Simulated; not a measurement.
# Ir8Er4, r2SCAN: a self-consistent calculation at fixed positions

Program: an electronic-structure code (development build), plane waves with its own PAW datasets. The cell is a crystal's, with a point defect. It was generated, and needn't be a real material.

## Input

Lengths are in Å, energies in eV and positions fractional. Keys for the starting density, mixing and convergence are left out.

```yaml
crystal:
  lattice:
    - [-3.836701, 7.834663, 3.65239]
    - [3.645649, -0.141651, 3.74464]
    - [3.605505, 3.852487, -0.101506]
  atoms:
    - { symbol: Ir, position: [0.295967, 0.907862, 0.6953] }
    - { symbol: Ir, position: [0.83835, 0.47859, 0.564171] }
    - { symbol: Ir, position: [0.048476, 0.627252, 0.625889] }
    - { symbol: Er, position: [0.554254, 0.176315, 0.637574] }
    - { symbol: Ir, position: [0.304583, 0.902502, 0.112484] }
    - { symbol: Ir, position: [0.819658, 0.45115, 0.104847] }
    - { symbol: Ir, position: [0.296387, 0.452926, 0.629273] }
    - { symbol: Ir, position: [0.833802, 0.91372, 0.583375] }
    - { symbol: Er, position: [0.011357, 0.066149, 0.965795] }
    - { symbol: Ir, position: [0.4691, 0.494726, 0.017576] }
    - { symbol: Er, position: [0.098049, 0.38467, 0.24675] }
    - { symbol: Er, position: [0.621456, 0.835647, 0.332244] }
kpoints:
  mp_grid: { grid: [2, 4, 4], shift: [0.0, 0.5, 0.0] }
magnetization:
  spin_polarized: false
scf:
  occupations: { method: fermi_dirac, width: 0.0151 }
  lower_state_search: standard
hamiltonian:
  pseudopotentials: { kind: paw }
  xc: r2scan
basis:
  ecutwfc: 500
```

## Result

- Free energy: -143976.4226 eV per cell, -11998.0352 eV per atom (its zero depends on the PAW datasets)
- Energy extrapolated to zero smearing: -143976.3970 eV per cell
- Valence electrons: 224
- k-points at the start of the run: 16
- Spin: not polarised

Electrons near each atom are the smooth valence density's integral over a sphere (radii in Å: Ir 1.40, Er 1.40). The spheres may overlap, only waves up to 11 Å⁻¹ are summed, and the values aren't ionic charges.

| Atom | Electrons |
|---|---|
| Ir 1 | 16.41 |
| Ir 2 | 16.59 |
| Ir 3 | 16.58 |
| Er 4 | 20.40 |
| Ir 5 | 16.35 |
| Ir 6 | 16.19 |
| Ir 7 | 16.16 |
| Ir 8 | 16.31 |
| Er 9 | 20.27 |
| Ir 10 | 15.70 |
| Er 11 | 20.27 |
| Er 12 | 20.08 |

Long-wave Fourier components of the smooth valence density, as its integral over the cell times exp(-iG·r), in electrons:

| h k l | d, Å | Re | Im |
|---|---|---|---|
| 1 0 0 | 8.777 | 11.3 | -3.81 |
| 1 0 1 | 4.687 | 14.9 | -21.6 |
| 0 1 0 | 4.592 | -7.83 | 1.38 |
| 1 -1 0 | 4.452 | -14.0 | 5.49 |
| 0 0 1 | 4.393 | -15.2 | 9.11 |
| 0 1 1 | 4.389 | 8.70 | -0.67 |
| 2 0 0 | 4.389 | 8.04 | 5.41 |
| 1 1 1 | 4.241 | 5.47 | -18.7 |
| 2 0 1 | 3.916 | -7.22 | 11.0 |
| 1 1 0 | 3.770 | -13.5 | -6.09 |
| 1 -1 -1 | 3.671 | -9.83 | 2.27 |
| 2 -1 0 | 3.548 | 8.47 | 13.6 |
| 1 0 -1 | 3.449 | -1.34 | -13.3 |
| 2 1 1 | 3.425 | 3.54 | -6.78 |

This state isn't known to be the ground state.
